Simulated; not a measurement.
# PtSe2, HSE06 with spin-orbit coupling: a self-consistent calculation at fixed positions

Program: an electronic-structure code (development build), plane waves with its own PAW datasets. The cell is a known structure type with other elements put in, at an estimated volume. It was generated, and needn't be a real material.

## Input

Lengths are in Å, energies in eV and positions fractional. Keys for the starting density, mixing and convergence are left out.

```yaml
crystal:
  lattice:
    - [3.686616, 0.0, 0.0]
    - [-1.843308, 3.192704, 0.0]
    - [0.0, 0.0, 5.23228]
  atoms:
    - { symbol: Pt, position: [0.0, 0.0, 0.0] }
    - { symbol: Se, position: [0.33333, 0.66667, 0.2492] }
    - { symbol: Se, position: [0.66667, 0.33333, 0.7508] }
kpoints:
  mp_grid: { grid: [3, 3, 2], shift: [0, 0, 0] }
magnetization:
  noncollinear: true
  spin_orbit: true
scf:
  occupations: { method: cold, width: 0.0838 }
hamiltonian:
  pseudopotentials: { kind: paw_fr }
  xc: hse06
basis:
  ecutwfc: 420
```

## Result

The hybrid ran on the mesh above. Its free energy and density were then corrected to a 6×6×4 mesh, by adding the change that a PBE run showed between the two meshes.

- Free energy: -23477.6591 eV per cell, -7825.8864 eV per atom (its zero depends on the PAW datasets)
- Valence electrons: 50
- k-points at the start of the run: 6
- Spin: spinor wavefunctions, with every site's spin moment under 0.01 μB

Electrons near each atom are the smooth valence density's integral over a sphere (radii in Å: Pt 1.40, Se 1.40). The spheres may overlap, only waves up to 11 Å⁻¹ are summed, and the values aren't ionic charges.

| Atom | Electrons |
|---|---|
| Pt 1 | 17.18 |
| Se 2 | 15.07 |
| Se 3 | 15.07 |

Long-wave Fourier components of the smooth valence density, as its integral over the cell times exp(-iG·r), in electrons:

| h k l | d, Å | Re | Im |
|---|---|---|---|
| 0 0 1 | 5.232 | 15.1 | 0.00 |
| 0 1 0 | 3.193 | 0.15 | 0.00 |
| 1 0 0 | 3.193 | 0.15 | 0.00 |
| 1 -1 0 | 3.193 | 0.15 | 0.00 |
| 0 1 1 | 2.725 | 27.3 | 0.00 |
| 0 1 -1 | 2.725 | -7.84 | 0.00 |
| 1 0 1 | 2.725 | -7.84 | 0.00 |
| 1 0 -1 | 2.725 | 27.3 | 0.00 |
| 1 -1 1 | 2.725 | 27.3 | 0.00 |
| 1 -1 -1 | 2.725 | -7.84 | 0.00 |
| 0 0 2 | 2.616 | -10.3 | 0.00 |
| 0 1 2 | 2.024 | 14.4 | 0.00 |
| 0 1 -2 | 2.024 | 14.2 | 0.00 |
| 1 0 2 | 2.024 | 14.2 | 0.00 |

This state isn't known to be the ground state.
